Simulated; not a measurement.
# Li2Tb2N4, PBE: a self-consistent calculation at fixed positions

Program: an electronic-structure code (development build), plane waves with its own PAW datasets. The cell is a known structure type with other elements put in, at an estimated volume. It was generated, and needn't be a real material.

## Input

Lengths are in Å, energies in eV and positions fractional. Keys for the starting density, mixing and convergence are left out.

```yaml
crystal:
  lattice:
    - [1.65723837, 2.8704181, 0.0]
    - [-3.31447673, 5.74083619, 0.0]
    - [-1.65723837, 0.95680266, 5.41753604]
  atoms:
    - { symbol: Li, position: [0.5, 0.0, 0.5] }
    - { symbol: Li, position: [0.5, 0.5, 0.5] }
    - { symbol: Tb, position: [0.0, 0.0, 0.0] }
    - { symbol: Tb, position: [0.0, 0.5, 0.0] }
    - { symbol: "N", position: [0.264, 0.236, 0.792] }
    - { symbol: "N", position: [0.264, 0.736, 0.792] }
    - { symbol: "N", position: [0.736, 0.264, 0.208] }
    - { symbol: "N", position: [0.736, 0.764, 0.208] }
kpoints:
  mp_grid: { grid: [6, 4, 4], shift: [0.0, 0.5, 0.5] }
magnetization:
  spin_polarized: true
scf:
  occupations: { method: fermi_dirac }
hamiltonian:
  pseudopotentials: { kind: paw }
  xc: pbe
basis:
  ecutwfc: 420
```

## Result

- Free energy: -21836.9914 eV per cell, -2729.6239 eV per atom (its zero depends on the PAW datasets)
- Energy extrapolated to zero smearing: -21836.9268 eV per cell
- Valence electrons: 64
- k-points at the start of the run: 48 (the crystal's symmetry wasn't imposed)
- Spin: collinear
- Total spin moment of the cell: about 0.0 μB

Electrons near each atom are the smooth valence density's integral over a sphere (radii in Å: Li 1.40, Tb 1.40, N 1.02). The spheres may overlap, only waves up to 11 Å⁻¹ are summed, and the values aren't ionic charges. The spin moments are the program's own, from other spheres that don't overlap.

| Atom | Electrons | Spin moment, μB |
|---|---|---|
| Li 1 | 2.60 | 0.00 |
| Li 2 | 2.60 | 0.00 |
| Tb 3 | 17.30 | -6.04 |
| Tb 4 | 17.30 | 6.04 |
| N 5 | 4.77 | 0.15 |
| N 6 | 4.77 | -0.15 |
| N 7 | 4.77 | -0.15 |
| N 8 | 4.77 | 0.15 |

Long-wave Fourier components of the smooth valence density, as its integral over the cell times exp(-iG·r), in electrons:

| h k l | d, Å | Re | Im |
|---|---|---|---|
| 0 0 1 | 5.418 | 31.5 | 0.00 |
| 1 0 0 | 2.827 | 17.1 | 0.00 |
| 0 2 1 | 2.827 | 17.1 | 0.00 |
| 1 2 0 | 2.827 | 17.1 | 0.00 |
| 0 0 2 | 2.709 | 13.9 | 0.00 |
| 1 0 -1 | 2.707 | 12.2 | 0.00 |
| 0 2 0 | 2.707 | 12.2 | 0.00 |
| 1 2 1 | 2.707 | 12.2 | 0.00 |
| 1 0 1 | 2.344 | 31.4 | 0.00 |
| 0 2 2 | 2.344 | 31.4 | 0.00 |
| 1 2 -1 | 2.344 | 31.4 | 0.00 |
| 1 0 -2 | 2.152 | 9.40 | 0.00 |
| 0 2 -1 | 2.152 | 9.39 | 0.00 |
| 1 2 2 | 2.152 | 9.40 | 0.00 |

This state isn't known to be the ground state. An open f shell has many self-consistent states, and a run often ends in a higher one.
